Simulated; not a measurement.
# La2Cu2BSi, PBE: a self-consistent calculation at fixed positions

Program: an electronic-structure code (development build), plane waves with its own PAW datasets. The cell is a crystal's, with a point defect. It was generated, and needn't be a real material.

## Input

Lengths are in Å, energies in eV and positions fractional. Keys for the starting density, mixing and convergence are left out.

```yaml
crystal:
  lattice:
    - [4.077911, -0.02402, -0.007687]
    - [-2.059758, 3.616826, 0.039091]
    - [-0.014696, 0.077813, 7.686889]
  atoms:
    - { symbol: La, position: [0.99417, 0.079817, 0.003829] }
    - { symbol: La, position: [0.02987, 0.02061, 0.488729] }
    - { symbol: Cu, position: [0.369324, 0.629206, 0.25219] }
    - { symbol: Cu, position: [0.68835, 0.296974, 0.728762] }
    - { symbol: B, position: [0.400872, 0.721133, 0.729818] }
    - { symbol: Si, position: [0.625107, 0.271836, 0.243173] }
kpoints:
  mp_grid: { grid: [5, 5, 3], shift: [0.5, 0.5, 0.5] }
magnetization:
  spin_polarized: false
scf:
  occupations: { method: fermi_dirac }
  lower_state_search: "off"
hamiltonian:
  pseudopotentials: { kind: paw }
  xc: pbe
basis:
  ecutwfc: 420
```

## Result

- Free energy: -26542.3467 eV per cell, -4423.7244 eV per atom (its zero depends on the PAW datasets)
- Energy extrapolated to zero smearing: -26542.2806 eV per cell
- Valence electrons: 67
- k-points at the start of the run: 38
- Spin: not polarised

Electrons near each atom are the smooth valence density's integral over a sphere (radii in Å: La 1.40, Cu 1.40, B 1.15, Si 1.40). The spheres may overlap, only waves up to 11 Å⁻¹ are summed, and the values aren't ionic charges.

| Atom | Electrons |
|---|---|
| La 1 | 8.32 |
| La 2 | 8.32 |
| Cu 3 | 18.97 |
| Cu 4 | 18.64 |
| B 5 | 2.43 |
| Si 6 | 3.77 |

Long-wave Fourier components of the smooth valence density, as its integral over the cell times exp(-iG·r), in electrons:

| h k l | d, Å | Re | Im |
|---|---|---|---|
| 0 0 1 | 7.686 | -2.86 | -1.71 |
| 0 0 2 | 3.843 | -23.8 | -3.92 |
| 0 1 0 | 3.604 | -5.95 | -6.91 |
| 1 -1 0 | 3.567 | -5.17 | 8.39 |
| 1 0 0 | 3.532 | -8.91 | 2.43 |
| 0 1 1 | 3.288 | 22.4 | 5.43 |
| 1 -1 -1 | 3.252 | -21.0 | 14.3 |
| 0 1 -1 | 3.239 | -21.9 | -5.65 |
| 1 -1 1 | 3.220 | 22.9 | -7.49 |
| 1 0 1 | 3.217 | -21.9 | 3.41 |
| 1 0 -1 | 3.201 | 24.0 | -4.45 |
| 0 1 2 | 2.655 | 15.9 | 1.70 |
| 1 -1 -2 | 2.631 | 19.9 | -7.58 |
| 1 0 2 | 2.609 | 25.0 | -0.92 |

This state isn't known to be the ground state.
